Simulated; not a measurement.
# Si3BiO6, PBEsol: a self-consistent calculation at fixed positions

Program: an electronic-structure code (development build), plane waves with its own PAW datasets. The cell is a known structure type with other elements put in, at an estimated volume. It was generated, and needn't be a real material.

## Input

Lengths are in Å, energies in eV and positions fractional. Keys for the starting density, mixing and convergence are left out.

```yaml
crystal:
  lattice:
    - [3.825028, 2.683862, 0.0]
    - [3.825028, -2.683862, 0.0]
    - [1.883832, 0.0, -6.738037]
  atoms:
    - { symbol: Si, position: [0.709, 0.291, 0.5] }
    - { symbol: Si, position: [0.308, 0.196, 0.306] }
    - { symbol: Si, position: [0.804, 0.692, 0.694] }
    - { symbol: Bi, position: [0.0, 0.0, 0.0] }
    - { symbol: O, position: [0.395, 0.313, 0.451] }
    - { symbol: O, position: [0.687, 0.605, 0.549] }
    - { symbol: O, position: [0.498, 0.086, 0.124] }
    - { symbol: O, position: [0.914, 0.502, 0.876] }
    - { symbol: O, position: [0.793, 0.023, 0.684] }
    - { symbol: O, position: [0.977, 0.207, 0.316] }
kpoints:
  mp_grid: { grid: [4, 4, 3], shift: [0.0, 0.0, 0.0] }
magnetization:
  spin_polarized: false
scf:
  occupations: { method: methfessel_paxton, width: 0.1106 }
  lower_state_search: "off"
hamiltonian:
  pseudopotentials: { kind: paw }
  xc: pbesol
basis:
  ecutwfc: 420
```

## Result

- Free energy: -17468.5833 eV per cell, -1746.8583 eV per atom (its zero depends on the PAW datasets)
- Energy extrapolated to zero smearing: -17468.5801 eV per cell
- Valence electrons: 63
- k-points at the start of the run: 17
- Spin: not polarised

Electrons near each atom are the smooth valence density's integral over a sphere (radii in Å: Si 1.40, Bi 1.40, O 0.95). The spheres may overlap, only waves up to 11 Å⁻¹ are summed, and the values aren't ionic charges.

| Atom | Electrons |
|---|---|
| Si 1 | 8.32 |
| Si 2 | 8.51 |
| Si 3 | 8.51 |
| Bi 4 | 12.73 |
| O 5 | 6.16 |
| O 6 | 6.16 |
| O 7 | 5.89 |
| O 8 | 5.89 |
| O 9 | 6.07 |
| O 10 | 6.07 |

Long-wave Fourier components of the smooth valence density, as its integral over the cell times exp(-iG·r), in electrons:

| h k l | d, Å | Re | Im |
|---|---|---|---|
| 0 0 1 | 6.738 | 0.77 | 0.00 |
| 0 1 0 | 4.338 | 9.74 | -11.7 |
| 1 0 0 | 4.338 | 9.74 | 11.7 |
| 0 1 1 | 3.943 | 1.90 | -1.41 |
| 1 0 1 | 3.943 | 1.90 | 1.41 |
| 1 1 0 | 3.684 | 0.72 | 0.00 |
| 1 1 1 | 3.675 | 2.09 | 0.00 |
| 0 1 -1 | 3.410 | 21.5 | 7.69 |
| 1 0 -1 | 3.410 | 21.5 | -7.69 |
| 0 0 2 | 3.369 | 9.33 | 0.00 |
| 1 1 -1 | 2.918 | 4.14 | 0.00 |
| 1 1 2 | 2.906 | 11.0 | 0.00 |
| 0 1 2 | 2.892 | 4.62 | -7.86 |
| 1 0 2 | 2.892 | 4.62 | 7.86 |

This state isn't known to be the ground state.
